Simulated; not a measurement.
# I2O4Sr2Bi2, r2SCAN: a self-consistent calculation at fixed positions

Program: an electronic-structure code (development build), plane waves with its own PAW datasets. The cell is disordered. It was generated, and needn't be a real material.

## Input

Lengths are in Å, energies in eV and positions fractional. Keys for the starting density, mixing and convergence are left out.

```yaml
crystal:
  lattice:
    - [5.252575, 0.268888, 0.186866]
    - [-0.363266, 6.111997, 1.319802]
    - [-0.187702, -0.576108, 7.820203]
  atoms:
    - { symbol: I, position: [0.37245, 0.777596, 0.871568] }
    - { symbol: I, position: [0.344713, 0.2509, 0.023208] }
    - { symbol: O, position: [0.730942, 0.017675, 0.944251] }
    - { symbol: O, position: [0.465109, 0.649216, 0.550704] }
    - { symbol: O, position: [0.373874, 0.259845, 0.657692] }
    - { symbol: O, position: [0.030469, 0.671335, 0.097983] }
    - { symbol: Sr, position: [0.854362, 0.445749, 0.781997] }
    - { symbol: Sr, position: [0.000643, 0.979602, 0.533731] }
    - { symbol: Bi, position: [0.554883, 0.85011, 0.241411] }
    - { symbol: Bi, position: [0.582031, 0.357996, 0.355399] }
kpoints:
  mp_grid: { grid: [4, 3, 3], shift: [0.5, 0.0, 0.5] }
magnetization:
  spin_polarized: false
scf:
  occupations: { method: fermi_dirac }
  lower_state_search: "off"
hamiltonian:
  pseudopotentials: { kind: paw }
  xc: r2scan
basis:
  ecutwfc: 500
```

## Result

- Free energy: -49254.8404 eV per cell, -4925.4840 eV per atom (its zero depends on the PAW datasets)
- Energy extrapolated to zero smearing: -49254.7205 eV per cell
- Valence electrons: 108
- k-points at the start of the run: 18
- Spin: not polarised

Electrons near each atom are the smooth valence density's integral over a sphere (radii in Å: I 1.40, O 0.95, Sr 1.40, Bi 1.40). The spheres may overlap, only waves up to 11 Å⁻¹ are summed, and the values aren't ionic charges.

| Atom | Electrons |
|---|---|
| I 1 | 14.97 |
| I 2 | 15.03 |
| O 3 | 5.42 |
| O 4 | 5.43 |
| O 5 | 5.41 |
| O 6 | 5.33 |
| Sr 7 | 7.92 |
| Sr 8 | 7.92 |
| Bi 9 | 12.65 |
| Bi 10 | 12.69 |

Long-wave Fourier components of the smooth valence density, as its integral over the cell times exp(-iG·r), in electrons:

| h k l | d, Å | Re | Im |
|---|---|---|---|
| 0 0 1 | 7.766 | 13.6 | 0.56 |
| 0 1 0 | 6.202 | 1.50 | 1.78 |
| 1 0 0 | 5.263 | -31.9 | -6.98 |
| 0 1 1 | 5.215 | 3.34 | 0.40 |
| 0 1 -1 | 4.546 | 5.63 | 4.53 |
| 1 0 1 | 4.373 | 6.38 | -2.64 |
| 1 0 -1 | 4.341 | -11.9 | -20.4 |
| 1 -1 0 | 4.016 | 1.34 | -1.82 |
| 1 1 0 | 4.009 | 1.14 | 0.70 |
| 0 0 2 | 3.883 | 6.47 | 7.68 |
| 1 1 1 | 3.712 | -10.0 | 11.6 |
| 1 -1 -1 | 3.697 | -8.74 | 8.35 |
| 0 1 2 | 3.520 | 2.82 | -9.54 |
| 1 -1 1 | 3.450 | -14.8 | -1.82 |

This state isn't known to be the ground state.
